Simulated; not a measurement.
# SnP2, PBEsol with spin-orbit coupling: a self-consistent calculation at fixed positions

Program: an electronic-structure code (development build), plane waves with its own PAW datasets. The cell is a known structure type with other elements put in, then strained and with its atoms displaced. It was generated, and needn't be a real material.

## Input

Lengths are in Å, energies in eV and positions fractional. Keys for the starting density, mixing and convergence are left out.

```yaml
crystal:
  lattice:
    - [3.435444, 0.071552, -0.038079]
    - [-1.655756, 2.911453, -0.005078]
    - [-0.064615, -0.047254, 5.887239]
  atoms:
    - { symbol: Sn, position: [0.046711, 0.033729, 0.014168] }
    - { symbol: P, position: [0.388694, 0.690544, 0.254531] }
    - { symbol: P, position: [0.666312, 0.344316, 0.763017] }
kpoints:
  mp_grid: { grid: [6, 6, 3], shift: [0.5, 0.0, 0.5] }
magnetization:
  noncollinear: true
  spin_orbit: true
scf:
  occupations: { method: fermi_dirac }
hamiltonian:
  pseudopotentials: { kind: paw_fr }
  xc: pbesol
basis:
  ecutwfc: 420
```

## Result

- Free energy: -7429.1442 eV per cell, -2476.3814 eV per atom (its zero depends on the PAW datasets)
- Energy extrapolated to zero smearing: -7429.0983 eV per cell
- Valence electrons: 24
- k-points at the start of the run: 54
- Spin: spinor wavefunctions, with every site's spin moment under 0.01 μB

Electrons near each atom are the smooth valence density's integral over a sphere (radii in Å: Sn 1.40, P 1.39). The spheres may overlap, only waves up to 11 Å⁻¹ are summed, and the values aren't ionic charges.

| Atom | Electrons |
|---|---|
| Sn 1 | 12.86 |
| P 2 | 4.57 |
| P 3 | 4.49 |

Long-wave Fourier components of the smooth valence density, as its integral over the cell times exp(-iG·r), in electrons:

| h k l | d, Å | Re | Im |
|---|---|---|---|
| 0 0 1 | 5.886 | 11.9 | -1.06 |
| 1 0 0 | 3.021 | 5.58 | -1.99 |
| 0 1 0 | 2.945 | 6.28 | -1.51 |
| 0 0 2 | 2.943 | 4.65 | -1.07 |
| 1 -1 0 | 2.913 | 6.67 | -0.56 |
| 1 0 -1 | 2.717 | 9.31 | -1.76 |
| 1 0 1 | 2.659 | 4.74 | -2.25 |
| 0 1 -1 | 2.650 | 4.90 | -0.77 |
| 1 -1 -1 | 2.622 | 4.85 | 0.07 |
| 0 1 1 | 2.618 | 8.93 | -2.47 |
| 1 -1 1 | 2.600 | 9.18 | -1.46 |
| 1 0 -2 | 2.137 | 6.45 | -0.69 |
| 0 1 -2 | 2.098 | 5.80 | -0.20 |
| 1 -1 -2 | 2.082 | 5.63 | 0.53 |

This state isn't known to be the ground state.
